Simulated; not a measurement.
# Sb15, PBE: a self-consistent calculation at fixed positions

Program: an electronic-structure code (development build), plane waves with its own PAW datasets. The cell is a crystal's, with a point defect. It was generated, and needn't be a real material.

## Input

Lengths are in Å, energies in eV and positions fractional. Keys for the starting density, mixing and convergence are left out.

```yaml
crystal:
  lattice:
    - [6.43163, -0.038673, 0.003335]
    - [-0.030173, 5.081949, -0.093552]
    - [-2.328191, -0.194251, 11.29865]
  atoms:
    - { symbol: Sb, position: [0.322185, 0.245715, 0.151651] }
    - { symbol: Sb, position: [0.680498, 0.742188, 0.844285] }
    - { symbol: Sb, position: [0.775618, 0.259476, 0.169646] }
    - { symbol: Sb, position: [0.226298, 0.745279, 0.827183] }
    - { symbol: Sb, position: [0.142596, 0.25606, 0.340502] }
    - { symbol: Sb, position: [0.85762, 0.746564, 0.662375] }
    - { symbol: Sb, position: [0.342565, 0.756305, 0.543141] }
    - { symbol: Sb, position: [0.012392, 0.246458, 0.624636] }
    - { symbol: Sb, position: [0.982716, 0.751809, 0.378838] }
    - { symbol: Sb, position: [0.466782, 0.253418, 0.637259] }
    - { symbol: Sb, position: [0.532137, 0.750813, 0.361763] }
    - { symbol: Sb, position: [0.338671, 0.253091, 0.924303] }
    - { symbol: Sb, position: [0.651866, 0.752114, 0.076843] }
    - { symbol: Sb, position: [0.889936, 0.247545, 0.896543] }
    - { symbol: Sb, position: [0.109747, 0.749504, 0.108661] }
kpoints:
  mp_grid: { grid: [3, 4, 2], shift: [0.0, 0.5, 0.5] }
magnetization:
  spin_polarized: false
scf:
  occupations: { method: fermi_dirac }
  lower_state_search: "off"
hamiltonian:
  pseudopotentials: { kind: paw }
  xc: pbe
basis:
  ecutwfc: 420
```

## Result

- Free energy: -97257.2006 eV per cell, -6483.8134 eV per atom (its zero depends on the PAW datasets)
- Energy extrapolated to zero smearing: -97257.0844 eV per cell
- Valence electrons: 225
- k-points at the start of the run: 12
- Spin: not polarised

Electrons near each atom are the smooth valence density's integral over a sphere (radii in Å: Sb 1.40). The spheres may overlap, only waves up to 11 Å⁻¹ are summed, and the values aren't ionic charges.

| Atom | Electrons |
|---|---|
| Sb 1 | 13.31 |
| Sb 2 | 13.33 |
| Sb 3 | 13.22 |
| Sb 4 | 13.23 |
| Sb 5 | 13.24 |
| Sb 6 | 13.32 |
| Sb 7 | 13.33 |
| Sb 8 | 13.13 |
| Sb 9 | 13.23 |
| Sb 10 | 13.11 |
| Sb 11 | 13.13 |
| Sb 12 | 13.26 |
| Sb 13 | 13.23 |
| Sb 14 | 13.11 |
| Sb 15 | 13.10 |

Long-wave Fourier components of the smooth valence density, as its integral over the cell times exp(-iG·r), in electrons:

| h k l | d, Å | Re | Im |
|---|---|---|---|
| 0 0 1 | 11.294 | 9.71 | 4.00 |
| 1 0 0 | 6.299 | 7.91 | -10.9 |
| 1 0 -1 | 6.044 | 0.27 | 11.5 |
| 0 0 2 | 5.647 | -5.82 | -7.06 |
| 1 0 1 | 5.082 | -9.94 | 8.12 |
| 0 1 0 | 5.079 | -1.30 | 12.1 |
| 1 0 -2 | 4.703 | -14.7 | -12.4 |
| 0 1 -1 | 4.697 | 2.49 | -11.6 |
| 0 1 1 | 4.570 | -4.08 | -12.1 |
| 1 -1 0 | 3.991 | 16.5 | 5.63 |
| 1 1 0 | 3.917 | -16.4 | -7.15 |
| 1 1 -1 | 3.891 | 0.27 | 2.11 |
| 1 -1 -1 | 3.886 | 0.45 | -3.74 |
| 0 1 -2 | 3.847 | 18.4 | 8.12 |

This state isn't known to be the ground state.
